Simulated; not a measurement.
# O6Sr2GdRe, r2SCAN +U: a self-consistent calculation at fixed positions

Program: an electronic-structure code (development build), plane waves with its own PAW datasets. The cell is strained, with displaced atoms. It was generated, and needn't be a real material.

## Input

Lengths are in Å, energies in eV and positions fractional. Keys for the starting density, mixing and convergence are left out.

```yaml
crystal:
  lattice:
    - [-0.040816, 4.125304, 4.101796]
    - [4.103362, -0.031306, 4.092286]
    - [4.084779, 4.097211, -0.012723]
  atoms:
    - { symbol: O, position: [0.753395, 0.258069, 0.223543] }
    - { symbol: O, position: [0.241184, 0.760159, 0.241352] }
    - { symbol: O, position: [0.242005, 0.73115, 0.774859] }
    - { symbol: O, position: [0.786579, 0.185344, 0.742778] }
    - { symbol: O, position: [0.233512, 0.248263, 0.755095] }
    - { symbol: O, position: [0.73493, 0.766796, 0.226736] }
    - { symbol: Sr, position: [0.216395, 0.276176, 0.260519] }
    - { symbol: Sr, position: [0.719645, 0.746104, 0.753763] }
    - { symbol: Gd, position: [0.504838, 0.510372, 0.489166], spin: -5.0 }
    - { symbol: Re, position: [0.024111, 0.001561, 0.992279], spin: 3.0 }
kpoints:
  mp_grid: { grid: [4, 4, 4], shift: [0.0, 0.5, 0.5] }
magnetization:
  spin_polarized: true
scf:
  occupations: { method: gaussian, width: 0.0101 }
  lower_state_search: "off"
hamiltonian:
  pseudopotentials: { kind: paw }
  xc: r2scan
  hubbard:
    projectors: all-electron-ortho-atomic
    sites: [{ species: Gd, l: f, u_eff: 6.8 }]
basis:
  ecutwfc: 500
```

## Result

- Free energy: -30759.2822 eV per cell, -3075.9282 eV per atom (its zero depends on the PAW datasets)
- Valence electrons: 89
- Spin: collinear
- Total spin moment of the cell: about -5.0 μB

Electrons near each atom are the smooth valence density's integral over a sphere (radii in Å: O 0.95, Sr 1.40, Gd 1.40, Re 1.40). The spheres may overlap, only waves up to 11 Å⁻¹ are summed, and the values aren't ionic charges. The spin moments are the program's own, from other spheres that don't overlap.

| Atom | Electrons | Spin moment, μB |
|---|---|---|
| O 1 | 5.76 | 0.06 |
| O 2 | 5.80 | 0.06 |
| O 3 | 5.78 | 0.05 |
| O 4 | 5.73 | 0.03 |
| O 5 | 5.80 | 0.07 |
| O 6 | 5.77 | 0.02 |
| Sr 7 | 7.97 | 0.01 |
| Sr 8 | 7.97 | 0.01 |
| Gd 9 | 16.46 | -6.70 |
| Re 10 | 14.18 | 0.84 |

Eigenvalues of the Hubbard occupation matrices (spin up; spin down):

- Gd 9 4f: 0.00 0.01 0.01 0.01 0.01 0.02 0.02; 1.00 1.00 1.00 1.00 1.00 1.00 1.00

Long-wave Fourier components of the smooth valence density, as its integral over the cell times exp(-iG·r), in electrons:

| h k l | d, Å | Re | Im |
|---|---|---|---|
| 1 0 0 | 4.782 | -0.72 | -1.26 |
| 0 1 0 | 4.767 | -1.75 | 1.28 |
| 0 0 1 | 4.738 | -0.20 | -0.33 |
| 1 1 1 | 4.719 | -2.18 | -0.77 |
| 1 0 1 | 4.127 | 21.5 | -0.29 |
| 0 1 1 | 4.114 | 21.1 | 3.85 |
| 1 1 0 | 4.103 | 21.3 | -3.69 |
| 1 -1 0 | 2.935 | 18.5 | 5.30 |
| 1 0 -1 | 2.913 | 17.5 | -2.05 |
| 0 1 -1 | 2.911 | 18.0 | -1.91 |
| 2 1 1 | 2.909 | 17.4 | -1.81 |
| 1 2 1 | 2.897 | 16.8 | -0.55 |
| 1 1 2 | 2.893 | 17.9 | -0.43 |
| 2 0 1 | 2.497 | -6.07 | -1.63 |

This state isn't known to be the ground state.
